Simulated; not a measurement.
# NdNi5, PBE: a self-consistent calculation at fixed positions

Program: an electronic-structure code (development build), plane waves with its own PAW datasets. The cell is strained, with displaced atoms. It was generated, and needn't be a real material.

## Input

Lengths are in Å, energies in eV and positions fractional. Keys for the starting density, mixing and convergence are left out.

```yaml
crystal:
  lattice:
    - [2.433463, 4.108207, -0.008153]
    - [-2.532585, 4.165435, 0.073031]
    - [-0.065215, 0.030089, 3.973842]
  atoms:
    - { symbol: Nd, position: [0.994682, 0.002937, 0.003709] }
    - { symbol: Ni, position: [0.43362, 0.549796, 0.473036] }
    - { symbol: Ni, position: [0.511921, 0.015868, 0.499754] }
    - { symbol: Ni, position: [0.039422, 0.503025, 0.4704] }
    - { symbol: Ni, position: [0.394322, 0.30027, 0.015436] }
    - { symbol: Ni, position: [0.654841, 0.692109, 0.006968] }
kpoints:
  mp_grid: { grid: [4, 4, 5], shift: [0.0, 0.0, 0.0] }
magnetization:
  spin_polarized: false
scf:
  occupations: { method: fermi_dirac }
  lower_state_search: "off"
hamiltonian:
  pseudopotentials: { kind: paw }
  xc: pbe
basis:
  ecutwfc: 420
```

## Result

- Free energy: -36528.7829 eV per cell, -6088.1305 eV per atom (its zero depends on the PAW datasets)
- Energy extrapolated to zero smearing: -36528.4387 eV per cell
- Valence electrons: 104
- k-points at the start of the run: 42
- Spin: not polarised

Electrons near each atom are the smooth valence density's integral over a sphere (radii in Å: Nd 1.40, Ni 1.38). The spheres may overlap, only waves up to 11 Å⁻¹ are summed, and the values aren't ionic charges.

| Atom | Electrons |
|---|---|
| Nd 1 | 11.71 |
| Ni 2 | 18.23 |
| Ni 3 | 18.00 |
| Ni 4 | 18.09 |
| Ni 5 | 18.09 |
| Ni 6 | 17.89 |

Long-wave Fourier components of the smooth valence density, as the integral over the cell of the density times exp(-iG·r), in electrons:

| h k l | d, Å | Re | Im |
|---|---|---|---|
| 0 1 0 | 4.300 | -15.9 | 3.14 |
| 1 0 0 | 4.213 | -26.3 | -5.34 |
| 1 1 0 | 4.136 | -19.7 | 10.3 |
| 0 0 1 | 3.972 | -5.98 | -7.77 |
| 0 1 1 | 2.971 | 10.1 | 1.84 |
| 1 0 -1 | 2.919 | 2.74 | 9.79 |
| 1 1 1 | 2.886 | 8.38 | -4.72 |
| 0 1 -1 | 2.867 | 9.58 | -8.28 |
| 1 0 1 | 2.862 | -1.05 | 11.5 |
| 1 1 -1 | 2.844 | 4.99 | -6.25 |
| 1 -1 0 | 2.482 | 11.8 | 6.90 |
| 1 2 0 | 2.434 | 16.6 | -0.21 |
| 2 1 0 | 2.387 | 17.3 | -9.24 |
| 0 2 0 | 2.150 | 17.3 | -10.0 |

This state isn't known to be the ground state. Spin polarisation was switched off, and a magnetic state may lie much lower.
